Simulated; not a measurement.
# O8Be6Sr2, a composed functional: a self-consistent calculation at fixed positions

Program: an electronic-structure code (development build), plane waves with its own PAW datasets. The cell is strained, with displaced atoms. It was generated, and needn't be a real material.

## Input

Lengths are in Å, energies in eV and positions fractional. Keys for the starting density, mixing and convergence are left out.

```yaml
crystal:
  lattice:
    - [4.533471, -0.01409, -0.024732]
    - [-2.278938, 4.081182, 0.028394]
    - [-0.048053, 0.035959, 9.157741]
  atoms:
    - { symbol: O, position: [0.654246, 0.320631, 0.249622] }
    - { symbol: O, position: [0.351058, 0.674599, 0.748483] }
    - { symbol: Be, position: [0.00954, 0.982097, 0.005804] }
    - { symbol: Be, position: [0.006073, 0.015529, 0.507916] }
    - { symbol: O, position: [0.648429, 0.983963, 0.993774] }
    - { symbol: O, position: [0.346253, 0.356147, 0.499602] }
    - { symbol: O, position: [0.028431, 0.666368, 0.004079] }
    - { symbol: O, position: [0.67435, 0.018853, 0.499852] }
    - { symbol: O, position: [0.327234, 0.330893, 0.005018] }
    - { symbol: O, position: [0.992763, 0.683607, 0.498555] }
    - { symbol: Sr, position: [0.333205, 0.673346, 0.249264] }
    - { symbol: Sr, position: [0.674237, 0.321331, 0.755105] }
    - { symbol: Be, position: [0.349193, 0.667063, 0.573003] }
    - { symbol: Be, position: [0.339669, 0.678574, 0.923672] }
    - { symbol: Be, position: [0.680648, 0.333699, 0.064125] }
    - { symbol: Be, position: [0.65608, 0.337038, 0.428096] }
kpoints:
  mp_grid: { grid: [5, 5, 2], shift: [0.5, 0.5, 0.0] }
magnetization:
  spin_polarized: false
scf:
  occupations: { method: fermi_dirac }
  lower_state_search: "off"
hamiltonian:
  pseudopotentials: { kind: paw }
  xc: { exchange: b88, correlation: lyp }
basis:
  ecutwfc: 420
```

## Result

- Free energy: -12252.3597 eV per cell, -765.7725 eV per atom (its zero depends on the PAW datasets)
- Energy extrapolated to zero smearing: -12252.3597 eV per cell
- Valence electrons: 80
- k-points at the start of the run: 26
- Spin: not polarised

Electrons near each atom are the smooth valence density's integral over a sphere (radii in Å: O 0.95, Be 1.31, Sr 1.40). The spheres may overlap, only waves up to 11 Å⁻¹ are summed, and the values aren't ionic charges.

| Atom | Electrons |
|---|---|
| O 1 | 5.77 |
| O 2 | 5.81 |
| Be 3 | 4.43 |
| Be 4 | 4.84 |
| O 5 | 5.89 |
| O 6 | 5.92 |
| O 7 | 5.94 |
| O 8 | 5.89 |
| O 9 | 5.86 |
| O 10 | 5.85 |
| Sr 11 | 8.05 |
| Sr 12 | 8.05 |
| Be 13 | 4.15 |
| Be 14 | 4.83 |
| Be 15 | 3.91 |
| Be 16 | 4.37 |

Long-wave Fourier components of the smooth valence density, as the integral over the cell of the density times exp(-iG·r), in electrons:

| h k l | d, Å | Re | Im |
|---|---|---|---|
| 0 0 1 | 9.157 | 0.25 | -0.07 |
| 0 0 2 | 4.579 | 13.2 | 0.12 |
| 0 1 0 | 4.074 | -10.6 | 0.43 |
| 1 -1 0 | 3.972 | -12.5 | 0.80 |
| 1 0 0 | 3.951 | -12.8 | -0.55 |
| 0 1 1 | 3.733 | 0.04 | 0.77 |
| 0 1 -1 | 3.712 | 0.29 | -0.06 |
| 1 -1 -1 | 3.661 | -0.38 | 0.74 |
| 1 0 -1 | 3.635 | 0.62 | -1.53 |
| 1 -1 1 | 3.626 | -2.65 | 0.22 |
| 1 0 1 | 3.621 | -1.12 | -1.88 |
| 0 1 2 | 3.055 | 9.06 | 1.02 |
| 0 0 3 | 3.052 | -0.47 | -0.29 |
| 0 1 -2 | 3.032 | 8.56 | 0.10 |

This state isn't known to be the ground state.
